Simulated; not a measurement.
# Pt3In, a composed functional: a self-consistent calculation at fixed positions

Program: an electronic-structure code (development build), plane waves with its own PAW datasets. The cell is a crystal's, with a point defect. It was generated, and needn't be a real material.

## Input

Lengths are in Å, energies in eV and positions fractional. Keys for the starting density, mixing and convergence are left out.

```yaml
crystal:
  lattice:
    - [-4.014775, 0.003219, -0.032789]
    - [0.032789, -0.044919, 3.999883]
    - [2.020563, 3.97421, 1.971417]
  atoms:
    - { symbol: Pt, position: [0.001543, 0.988754, 0.996042] }
    - { symbol: In, position: [0.495292, 0.507869, 0.994521] }
    - { symbol: Pt, position: [0.742557, 0.753103, 0.499138] }
    - { symbol: Pt, position: [0.247276, 0.243767, 0.499398] }
kpoints:
  mp_grid: { grid: [3, 3, 3], shift: [0, 0, 0] }
magnetization:
  spin_polarized: false
scf:
  occupations: { method: cold, width: 0.0116 }
hamiltonian:
  pseudopotentials: { kind: paw }
  xc: { preset: r2scan0, exx: 0.243 }
basis:
  ecutwfc: 500
```

## Result

The hybrid ran on the mesh above. Its free energy and density were then corrected to a 5×5×5 mesh, by adding the change that an r2SCAN run showed between the two meshes.

- Free energy: -43213.2952 eV per cell, -10803.3238 eV per atom (its zero depends on the PAW datasets)
- Valence electrons: 67
- k-points at the start of the run: 14
- Spin: not polarised

Electrons near each atom are the smooth valence density's integral over a sphere (radii in Å: Pt 1.40, In 1.40). The spheres may overlap, only waves up to 11 Å⁻¹ are summed, and the values aren't ionic charges.

| Atom | Electrons |
|---|---|
| Pt 1 | 17.13 |
| In 2 | 11.61 |
| Pt 3 | 17.10 |
| Pt 4 | 17.10 |

Long-wave Fourier components of the smooth valence density, as its integral over the cell times exp(-iG·r), in electrons:

| h k l | d, Å | Re | Im |
|---|---|---|---|
| 0 0 1 | 3.998 | -4.19 | 0.53 |
| 0 1 0 | 3.609 | 4.66 | 1.34 |
| 1 0 0 | 3.589 | 3.57 | -0.39 |
| 1 0 -1 | 3.586 | 4.28 | -0.38 |
| 0 1 1 | 3.545 | 3.14 | 1.32 |
| 1 -1 -1 | 2.857 | -3.20 | -1.14 |
| 1 1 0 | 2.810 | -3.10 | -0.37 |
| 1 -1 0 | 2.343 | 30.4 | 0.16 |
| 1 1 -1 | 2.315 | 29.9 | 0.58 |
| 1 -1 -2 | 2.306 | 29.7 | -0.78 |
| 1 1 1 | 2.283 | 29.3 | 1.49 |
| 0 1 -1 | 2.241 | 1.73 | 0.83 |
| 1 0 1 | 2.222 | 2.39 | -0.23 |
| 1 0 -2 | 2.219 | 1.94 | -0.25 |

This state isn't known to be the ground state.
